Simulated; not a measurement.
# LiBa2OsO6, a composed functional: a self-consistent calculation at fixed positions

Program: an electronic-structure code (development build), plane waves with its own PAW datasets. The cell matches entry 1535156 of the Crystallography Open Database, at 0.996 times its volume per atom.

## Input

Lengths are in Å, energies in eV and positions fractional. Keys for the starting density, mixing and convergence are left out.

```yaml
crystal:
  lattice:
    - [0.0, 4.04740811, 4.04740811]
    - [4.04740811, 0.0, 4.04740811]
    - [4.04740811, 4.04740811, 0.0]
  atoms:
    - { symbol: Li, position: [0.5, 0.5, 0.5] }
    - { symbol: Ba, position: [0.25, 0.25, 0.25] }
    - { symbol: Ba, position: [0.75, 0.75, 0.75] }
    - { symbol: Os, position: [0.0, 0.0, 0.0] }
    - { symbol: O, position: [0.767, 0.233, 0.233] }
    - { symbol: O, position: [0.233, 0.767, 0.233] }
    - { symbol: O, position: [0.233, 0.767, 0.767] }
    - { symbol: O, position: [0.767, 0.233, 0.767] }
    - { symbol: O, position: [0.233, 0.233, 0.767] }
    - { symbol: O, position: [0.767, 0.767, 0.233] }
kpoints:
  mp_grid: { grid: [4, 4, 4], shift: [0.0, 0.0, 0.0] }
magnetization:
  spin_polarized: false
scf:
  occupations: { method: fermi_dirac, width: 0.0629 }
  lower_state_search: "off"
hamiltonian:
  pseudopotentials: { kind: paw }
  xc: { exchange: { pbe: 0.41, rpbe: 0.59 }, correlation: lda }
basis:
  ecutwfc: 420
```

## Result

- Free energy: -27191.0114 eV per cell, -2719.1011 eV per atom (its zero depends on the PAW datasets)
- Energy extrapolated to zero smearing: -27190.9788 eV per cell
- Valence electrons: 75
- k-points at the start of the run: 8
- Spin: not polarised

Electrons near each atom are the smooth valence density's integral over a sphere (radii in Å: Li 1.40, Ba 1.40, Os 1.40, O 0.95). The spheres may overlap, only waves up to 11 Å⁻¹ are summed, and the values aren't ionic charges.

| Atom | Electrons |
|---|---|
| Li 1 | 3.04 |
| Ba 2 | 7.42 |
| Ba 3 | 7.42 |
| Os 4 | 16.16 |
| O 5 | 5.75 |
| O 6 | 5.75 |
| O 7 | 5.75 |
| O 8 | 5.75 |
| O 9 | 5.75 |
| O 10 | 5.75 |

Long-wave Fourier components of the smooth valence density, as its integral over the cell times exp(-iG·r), in electrons:

| h k l | d, Å | Re | Im |
|---|---|---|---|
| 0 0 1 | 4.673 | 13.2 | 0.00 |
| 0 1 0 | 4.673 | 13.2 | 0.00 |
| 1 0 0 | 4.673 | 13.2 | 0.00 |
| 1 1 1 | 4.673 | 13.2 | 0.00 |
| 0 1 1 | 4.047 | 13.3 | 0.00 |
| 1 0 1 | 4.047 | 13.3 | 0.00 |
| 1 1 0 | 4.047 | 13.3 | 0.00 |
| 1 2 1 | 2.862 | 8.10 | 0.00 |
| 2 1 1 | 2.862 | 8.10 | 0.00 |
| 0 1 -1 | 2.862 | 8.10 | 0.00 |
| 1 0 -1 | 2.862 | 8.10 | 0.00 |
| 1 1 2 | 2.862 | 8.10 | 0.00 |
| 1 -1 0 | 2.862 | 8.10 | 0.00 |
| 0 1 2 | 2.441 | 4.49 | 0.00 |

This state isn't known to be the ground state.
